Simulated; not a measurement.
# NiMn3N, PBE0: a self-consistent calculation at fixed positions

Program: an electronic-structure code (development build), plane waves with its own PAW datasets. The cell is strained, with displaced atoms. It was generated, and needn't be a real material.

## Input

Lengths are in Å, energies in eV and positions fractional. Keys for the starting density, mixing and convergence are left out.

```yaml
crystal:
  lattice:
    - [3.888951, 0.024451, -0.046768]
    - [0.024451, 3.895187, 0.023143]
    - [-0.046768, 0.023143, 4.021404]
  atoms:
    - { symbol: Ni, position: [0.982914, 0.001534, 0.986363], spin: 2.0 }
    - { symbol: Mn, position: [0.032817, 0.480013, 0.477042], spin: -4.5 }
    - { symbol: Mn, position: [0.477827, 0.05993, 0.511367], spin: 4.5 }
    - { symbol: Mn, position: [0.502362, 0.523288, 0.991791], spin: -4.5 }
    - { symbol: "N", position: [0.487688, 0.481565, 0.489583] }
kpoints:
  mp_grid: { grid: [5, 5, 5], shift: [0, 0, 0] }
magnetization:
  spin_polarized: true
scf:
  occupations: { method: fermi_dirac, width: 0.0153 }
hamiltonian:
  pseudopotentials: { kind: paw }
  xc: pbe0
basis:
  ecutwfc: 420
```

## Result

- Free energy: -17915.9365 eV per cell, -3583.1873 eV per atom (its zero depends on the PAW datasets)
- Energy extrapolated to zero smearing: -17915.9364 eV per cell
- Valence electrons: 68
- k-points at the start of the run: 63
- Spin: collinear
- Total spin moment of the cell: about -4.8 μB

Electrons near each atom are the smooth valence density's integral over a sphere (radii in Å: Ni 1.38, Mn 1.40, N 1.02). The spheres may overlap, only waves up to 11 Å⁻¹ are summed, and the values aren't ionic charges. The spin moments are the program's own, from other spheres that don't overlap.

| Atom | Electrons | Spin moment, μB |
|---|---|---|
| Ni 1 | 17.50 | -0.90 |
| Mn 2 | 15.00 | -3.11 |
| Mn 3 | 15.30 | 2.86 |
| Mn 4 | 14.60 | -3.55 |
| N 5 | 5.48 | 0.05 |

Long-wave Fourier components of the smooth valence density, as the integral over the cell of the density times exp(-iG·r), in electrons:

| h k l | d, Å | Re | Im |
|---|---|---|---|
| 0 0 1 | 4.020 | -0.64 | 0.80 |
| 0 1 0 | 3.895 | -1.18 | -4.77 |
| 1 0 0 | 3.888 | -0.85 | -2.60 |
| 1 0 -1 | 2.829 | 6.87 | 6.55 |
| 0 1 1 | 2.814 | 7.08 | 9.54 |
| 0 1 -1 | 2.781 | 7.05 | 3.68 |
| 1 1 0 | 2.769 | 6.49 | 3.49 |
| 1 0 1 | 2.762 | 6.09 | 3.91 |
| 1 -1 0 | 2.734 | 8.05 | 1.04 |
| 1 1 -1 | 2.290 | 34.0 | -5.32 |
| 1 -1 -1 | 2.288 | 32.0 | 2.12 |
| 1 1 1 | 2.272 | 33.7 | -1.54 |
| 1 -1 1 | 2.235 | 32.5 | 5.77 |
| 0 0 2 | 2.010 | 34.8 | 3.93 |

This state isn't known to be the ground state.
